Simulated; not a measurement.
# Bi2Mg2Ba, LDA: a self-consistent calculation at fixed positions

Program: an electronic-structure code (development build), plane waves with its own PAW datasets. The cell is strained, with displaced atoms. It was generated, and needn't be a real material.

## Input

Lengths are in Å, energies in eV and positions fractional. Keys for the starting density, mixing and convergence are left out.

```yaml
crystal:
  lattice:
    - [2.412706, 4.214992, -0.075037]
    - [-2.489177, 4.259143, -0.020746]
    - [-0.091826, -0.093533, 8.325551]
  atoms:
    - { symbol: Bi, position: [0.329155, 0.387052, 0.264767] }
    - { symbol: Bi, position: [0.664506, 0.707867, 0.752405] }
    - { symbol: Mg, position: [0.381685, 0.292303, 0.636289] }
    - { symbol: Mg, position: [0.595906, 0.675661, 0.391522] }
    - { symbol: Ba, position: [0.965113, 0.051194, 0.010415] }
kpoints:
  mp_grid: { grid: [4, 4, 2], shift: [0.0, 0.0, 0.0] }
magnetization:
  spin_polarized: false
scf:
  occupations: { method: fermi_dirac }
  lower_state_search: "off"
hamiltonian:
  pseudopotentials: { kind: paw }
  xc: lda
basis:
  ecutwfc: 420
```

## Result

- Free energy: -33757.1227 eV per cell, -6751.4245 eV per atom (its zero depends on the PAW datasets)
- Energy extrapolated to zero smearing: -33757.1167 eV per cell
- Valence electrons: 60
- k-points at the start of the run: 20
- Spin: not polarised

Electrons near each atom are the smooth valence density's integral over a sphere (radii in Å: Bi 1.40, Mg 1.40, Ba 1.40). The spheres may overlap, only waves up to 11 Å⁻¹ are summed, and the values aren't ionic charges.

| Atom | Electrons |
|---|---|
| Bi 1 | 13.07 |
| Bi 2 | 13.06 |
| Mg 3 | 8.85 |
| Mg 4 | 8.90 |
| Ba 5 | 7.35 |

Long-wave Fourier components of the smooth valence density, as the integral over the cell of the density times exp(-iG·r), in electrons:

| h k l | d, Å | Re | Im |
|---|---|---|---|
| 0 0 1 | 8.322 | -6.06 | 0.66 |
| 0 1 0 | 4.276 | -11.5 | 1.07 |
| 1 1 0 | 4.236 | -8.99 | 1.43 |
| 1 0 0 | 4.208 | -17.7 | 0.10 |
| 0 0 2 | 4.161 | -15.2 | 1.48 |
| 0 1 1 | 3.816 | 3.17 | 4.00 |
| 1 1 -1 | 3.810 | 1.30 | 7.12 |
| 1 0 -1 | 3.803 | 24.2 | 2.98 |
| 0 1 -1 | 3.791 | 15.4 | -6.55 |
| 1 1 1 | 3.741 | 14.5 | -7.17 |
| 1 0 1 | 3.710 | 3.46 | 1.03 |
| 1 0 -2 | 3.005 | 18.1 | 4.06 |
| 1 1 -2 | 3.003 | -0.95 | -6.00 |
| 0 1 2 | 2.994 | -1.55 | -4.26 |

This state isn't known to be the ground state.
